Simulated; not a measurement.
# Zr2Ti2As2, a composed functional: a self-consistent calculation at fixed positions

Program: an electronic-structure code (development build), plane waves with its own PAW datasets. The cell is strained, with displaced atoms. It was generated, and needn't be a real material.

## Input

Lengths are in Å, energies in eV and positions fractional. Keys for the starting density, mixing and convergence are left out.

```yaml
crystal:
  lattice:
    - [-0.076142, 3.812075, -0.0127]
    - [3.786494, -0.076142, 0.018623]
    - [1.818837, 1.892749, -7.279642]
  atoms:
    - { symbol: Zr, position: [0.354014, 0.333912, 0.353718], spin: 0.0 }
    - { symbol: Zr, position: [0.689522, 0.657447, 0.633461], spin: 0.0 }
    - { symbol: Ti, position: [0.442634, 0.046898, 0.015599], spin: -1.0 }
    - { symbol: Ti, position: [0.961359, 0.480096, 0.016154], spin: 1.0 }
    - { symbol: As, position: [0.112867, 0.142991, 0.736365], spin: 0.0 }
    - { symbol: As, position: [0.846592, 0.844222, 0.260261], spin: 0.0 }
kpoints:
  mp_grid: { grid: [5, 5, 3], shift: [0, 0, 0] }
magnetization:
  spin_polarized: true
scf:
  occupations: { method: fermi_dirac }
hamiltonian:
  pseudopotentials: { kind: paw }
  xc:
    exchange: pbe
    correlation: pbe
    exx: { coeff: 0.436, omega: 0.331 }
basis:
  ecutwfc: 420
```

## Result

- Free energy: -23095.6325 eV per cell, -3849.2721 eV per atom (its zero depends on the PAW datasets)
- Energy extrapolated to zero smearing: -23095.6123 eV per cell
- Valence electrons: 78
- k-points at the start of the run: 38
- Spin: collinear
- Total spin moment of the cell: about 0.0 μB

Electrons near each atom are the smooth valence density's integral over a sphere (radii in Å: Zr 1.40, Ti 1.40, As 1.40). The spheres may overlap, only waves up to 11 Å⁻¹ are summed, and the values aren't ionic charges. The spin moments are the program's own, from other spheres that don't overlap.

| Atom | Electrons | Spin moment, μB |
|---|---|---|
| Zr 1 | 10.13 | -0.01 |
| Zr 2 | 10.01 | 0.00 |
| Ti 3 | 11.12 | -0.65 |
| Ti 4 | 11.15 | 0.63 |
| As 5 | 14.45 | 0.00 |
| As 6 | 14.67 | 0.00 |

Long-wave Fourier components of the smooth valence density, as its integral over the cell times exp(-iG·r), in electrons:

| h k l | d, Å | Re | Im |
|---|---|---|---|
| 0 0 1 | 7.282 | 6.26 | -2.75 |
| 1 0 1 | 3.692 | 10.5 | 1.67 |
| 1 0 0 | 3.680 | 8.11 | 1.95 |
| 0 1 0 | 3.671 | 5.25 | -3.22 |
| 0 1 1 | 3.654 | 11.8 | -2.84 |
| 0 0 2 | 3.641 | -8.44 | -4.06 |
| 1 0 2 | 3.006 | -4.33 | -3.92 |
| 0 1 -1 | 2.999 | -5.54 | -3.76 |
| 1 0 -1 | 2.988 | -4.23 | -4.74 |
| 0 1 2 | 2.971 | -4.27 | -2.54 |
| 1 -1 0 | 2.740 | 17.3 | -4.99 |
| 1 1 1 | 2.633 | 15.0 | 1.02 |
| 1 -1 1 | 2.575 | -20.6 | -3.11 |
| 1 -1 -1 | 2.555 | -16.3 | -4.34 |

This state isn't known to be the ground state.
